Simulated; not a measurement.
# CuO2Ca2Br2, PBEsol +U with spin-orbit coupling: a self-consistent calculation at fixed positions

Program: an electronic-structure code (development build), plane waves with its own PAW datasets. The cell is strained, with displaced atoms. It was generated, and needn't be a real material.

## Input

Lengths are in Å, energies in eV and positions fractional. Keys for the starting density, mixing and convergence are left out.

```yaml
crystal:
  lattice:
    - [0.012499, 3.845254, -0.004678]
    - [3.854484, 0.012499, -0.000435]
    - [1.93446, 1.939298, -8.605663]
  atoms:
    - { symbol: Cu, position: [0.031964, 0.977939, 0.985469], spin: 1, spin_axis: [0.2142, 0.21474, -0.95289] }
    - { symbol: O, position: [0.443074, 0.989956, 0.015417] }
    - { symbol: O, position: [0.942586, 0.547262, 0.02093] }
    - { symbol: Ca, position: [0.387669, 0.383002, 0.189971] }
    - { symbol: Ca, position: [0.667297, 0.651567, 0.789509] }
    - { symbol: Br, position: [0.177865, 0.126523, 0.657762] }
    - { symbol: Br, position: [0.862751, 0.935668, 0.323683] }
kpoints:
  mp_grid: { grid: [5, 5, 2], shift: [0.5, 0.5, 0.0] }
magnetization:
  noncollinear: true
  spin_orbit: true
scf:
  occupations: { method: fermi_dirac }
hamiltonian:
  pseudopotentials: { kind: paw_fr }
  xc: pbesol
  hubbard:
    projectors: all-electron-ortho-atomic
    sites: [{ species: Cu, l: d, u: 5.48, j: 0.53 }]
basis:
  ecutwfc: 420
```

## Result

- Free energy: -16776.7048 eV per cell, -2396.6721 eV per atom (its zero depends on the PAW datasets)
- Energy extrapolated to zero smearing: -16776.6859 eV per cell
- Valence electrons: 65
- k-points at the start of the run: 50
- Spin: spinor wavefunctions
- Total spin moment of the cell: about (0.1, 0.1, -0.3) μB

Electrons near each atom are the smooth valence density's integral over a sphere (radii in Å: Cu 1.40, O 0.95, Ca 1.40, Br 1.40). The spheres may overlap, only waves up to 11 Å⁻¹ are summed, and the values aren't ionic charges. The spin moments are the program's own, under a smooth weight round each atom that overlaps its neighbours', so an atom can show some of a neighbour's spin and they needn't add up to the total.

| Atom | Electrons | Spin moment (x, y, z), μB |
|---|---|---|
| Cu 1 | 20.30 | 0.03, 0.04, -0.17 |
| O 2 | 5.72 | 0.01, 0.01, -0.06 |
| O 3 | 5.74 | 0.01, 0.01, -0.07 |
| Ca 4 | 8.63 | 0.00, 0.00, 0.00 |
| Ca 5 | 8.48 | 0.00, 0.00, 0.00 |
| Br 6 | 6.17 | 0.00, 0.00, 0.00 |
| Br 7 | 6.20 | 0.00, 0.00, 0.00 |

Eigenvalues of the Hubbard occupation matrices (spin and orbital together):

- Cu 1 3d: 0.73 0.87 0.97 0.97 0.99 0.99 0.99 0.99 0.99 0.99

Long-wave Fourier components of the smooth valence density, as its integral over the cell times exp(-iG·r), in electrons:

| h k l | d, Å | Re | Im |
|---|---|---|---|
| 0 0 1 | 8.603 | 29.1 | 0.22 |
| 0 0 2 | 4.301 | 10.5 | -1.40 |
| 0 1 1 | 3.761 | 4.25 | 5.99 |
| 0 1 0 | 3.761 | 13.7 | 3.61 |
| 1 0 1 | 3.755 | 7.13 | -0.79 |
| 1 0 0 | 3.751 | 11.6 | -2.22 |
| 0 1 2 | 3.199 | 10.0 | 7.17 |
| 0 1 -1 | 3.199 | 15.1 | 2.56 |
| 1 0 2 | 3.197 | 9.15 | -0.43 |
| 1 0 -1 | 3.190 | 13.9 | -4.49 |
| 0 0 3 | 2.868 | 18.3 | 0.15 |
| 1 1 1 | 2.731 | 18.6 | -3.73 |
| 1 -1 0 | 2.713 | 20.3 | -8.76 |
| 1 1 2 | 2.604 | 8.90 | 1.18 |

This state isn't known to be the ground state.
